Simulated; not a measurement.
# Ta2Sr4, PBE: a self-consistent calculation at fixed positions

Program: an electronic-structure code (development build), plane waves with its own PAW datasets. The cell is a known structure type with other elements put in, at an estimated volume. It was generated, and needn't be a real material.

## Input

Lengths are in Å, energies in eV and positions fractional. Keys for the starting density, mixing and convergence are left out.

```yaml
crystal:
  lattice:
    - [0.0, 0.0, 5.813059]
    - [3.790012, -3.790012, 2.906529]
    - [3.790012, 3.790012, -2.906529]
  atoms:
    - { symbol: Ta, position: [0.25, 0.0, 0.0] }
    - { symbol: Ta, position: [0.75, 0.0, 0.0] }
    - { symbol: Sr, position: [0.658, 0.5, 0.816] }
    - { symbol: Sr, position: [0.158, 0.184, 0.5] }
    - { symbol: Sr, position: [0.342, 0.5, 0.184] }
    - { symbol: Sr, position: [0.842, 0.816, 0.5] }
kpoints:
  mp_grid: { grid: [4, 4, 4], shift: [0.0, 0.5, 0.5] }
magnetization:
  spin_polarized: false
scf:
  occupations: { method: fermi_dirac }
  lower_state_search: "off"
hamiltonian:
  pseudopotentials: { kind: paw }
  xc: pbe
basis:
  ecutwfc: 420
```

## Result

- Free energy: -34034.8654 eV per cell, -5672.4776 eV per atom (its zero depends on the PAW datasets)
- Energy extrapolated to zero smearing: -34034.7069 eV per cell
- Valence electrons: 66
- k-points at the start of the run: 11
- Spin: not polarised

Electrons near each atom are the smooth valence density's integral over a sphere (radii in Å: Ta 1.40, Sr 1.40). The spheres may overlap, only waves up to 11 Å⁻¹ are summed, and the values aren't ionic charges.

| Atom | Electrons |
|---|---|
| Ta 1 | 11.20 |
| Ta 2 | 11.20 |
| Sr 3 | 8.23 |
| Sr 4 | 8.23 |
| Sr 5 | 8.23 |
| Sr 6 | 8.23 |

Long-wave Fourier components of the smooth valence density, as its integral over the cell times exp(-iG·r), in electrons:

| h k l | d, Å | Re | Im |
|---|---|---|---|
| 0 0 1 | 5.360 | 11.9 | 0.00 |
| 0 1 0 | 5.360 | 11.9 | 0.00 |
| 0 1 1 | 3.790 | 6.92 | 0.00 |
| 0 1 -1 | 3.790 | 6.92 | 0.00 |
| 1 1 1 | 2.928 | 13.7 | 0.00 |
| 1 -1 -1 | 2.928 | -13.7 | 0.00 |
| 1 0 1 | 2.928 | -13.7 | 0.00 |
| 1 0 -2 | 2.928 | 13.7 | 0.00 |
| 1 2 0 | 2.928 | -13.7 | 0.00 |
| 1 -1 0 | 2.928 | 13.7 | 0.00 |
| 1 1 -2 | 2.928 | -13.7 | 0.00 |
| 1 2 -1 | 2.928 | 13.7 | 0.00 |
| 2 1 -1 | 2.906 | 5.51 | 0.00 |
| 0 0 2 | 2.680 | 13.6 | 0.00 |

This state isn't known to be the ground state.
